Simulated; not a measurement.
# KO6RhRb2, LDA with spin-orbit coupling: a self-consistent calculation at fixed positions

Program: an electronic-structure code (development build), plane waves with its own PAW datasets. The cell is a known structure type with other elements put in, at an estimated volume. It was generated, and needn't be a real material.

## Input

Lengths are in Å, energies in eV and positions fractional. Keys for the starting density, mixing and convergence are left out.

```yaml
crystal:
  lattice:
    - [0.0, 4.333142, 4.333142]
    - [4.333142, 0.0, 4.333142]
    - [4.333142, 4.333142, 0.0]
  atoms:
    - { symbol: K, position: [0.5, 0.5, 0.5] }
    - { symbol: O, position: [0.776, 0.224, 0.224] }
    - { symbol: O, position: [0.224, 0.776, 0.224] }
    - { symbol: O, position: [0.224, 0.776, 0.776] }
    - { symbol: O, position: [0.776, 0.224, 0.776] }
    - { symbol: O, position: [0.224, 0.224, 0.776] }
    - { symbol: O, position: [0.776, 0.776, 0.224] }
    - { symbol: Rh, position: [0.0, 0.0, 0.0] }
    - { symbol: Rb, position: [0.25, 0.25, 0.25] }
    - { symbol: Rb, position: [0.75, 0.75, 0.75] }
kpoints:
  mp_grid: { grid: [4, 4, 4], shift: [0.0, 0.0, 0.0] }
magnetization:
  noncollinear: true
  spin_orbit: true
scf:
  occupations: { method: fermi_dirac }
hamiltonian:
  pseudopotentials: { kind: paw_fr }
  xc: lda
basis:
  ecutwfc: 420
```

## Result

- Free energy: -17442.1802 eV per cell, -1744.2180 eV per atom (its zero depends on the PAW datasets)
- Energy extrapolated to zero smearing: -17441.9700 eV per cell
- Valence electrons: 80
- k-points at the start of the run: 8
- Spin: spinor wavefunctions, with every site's spin moment under 0.01 μB

Electrons near each atom are the smooth valence density's integral over a sphere (radii in Å: K 1.40, O 0.95, Rh 1.40, Rb 1.40). The spheres may overlap, only waves up to 11 Å⁻¹ are summed, and the values aren't ionic charges.

| Atom | Electrons |
|---|---|
| K 1 | 8.10 |
| O 2 | 5.46 |
| O 3 | 5.46 |
| O 4 | 5.46 |
| O 5 | 5.46 |
| O 6 | 5.46 |
| O 7 | 5.46 |
| Rh 8 | 17.02 |
| Rb 9 | 7.44 |
| Rb 10 | 7.44 |

Long-wave Fourier components of the smooth valence density, as its integral over the cell times exp(-iG·r), in electrons:

| h k l | d, Å | Re | Im |
|---|---|---|---|
| 0 0 1 | 5.003 | 12.0 | 0.00 |
| 0 1 0 | 5.003 | 12.0 | 0.00 |
| 1 0 0 | 5.003 | 12.0 | 0.00 |
| 1 1 1 | 5.003 | 12.0 | 0.00 |
| 0 1 1 | 4.333 | 18.7 | 0.00 |
| 1 0 1 | 4.333 | 18.7 | 0.00 |
| 1 1 0 | 4.333 | 18.7 | 0.00 |
| 0 1 -1 | 3.064 | 16.2 | 0.00 |
| 1 0 -1 | 3.064 | 16.2 | 0.00 |
| 1 1 2 | 3.064 | 16.2 | 0.00 |
| 1 2 1 | 3.064 | 16.2 | 0.00 |
| 1 -1 0 | 3.064 | 16.2 | 0.00 |
| 2 1 1 | 3.064 | 16.2 | 0.00 |
| 0 1 2 | 2.613 | 3.54 | 0.00 |

A later search on this cell and these settings reached a lower state, so the state above isn't the ground state.
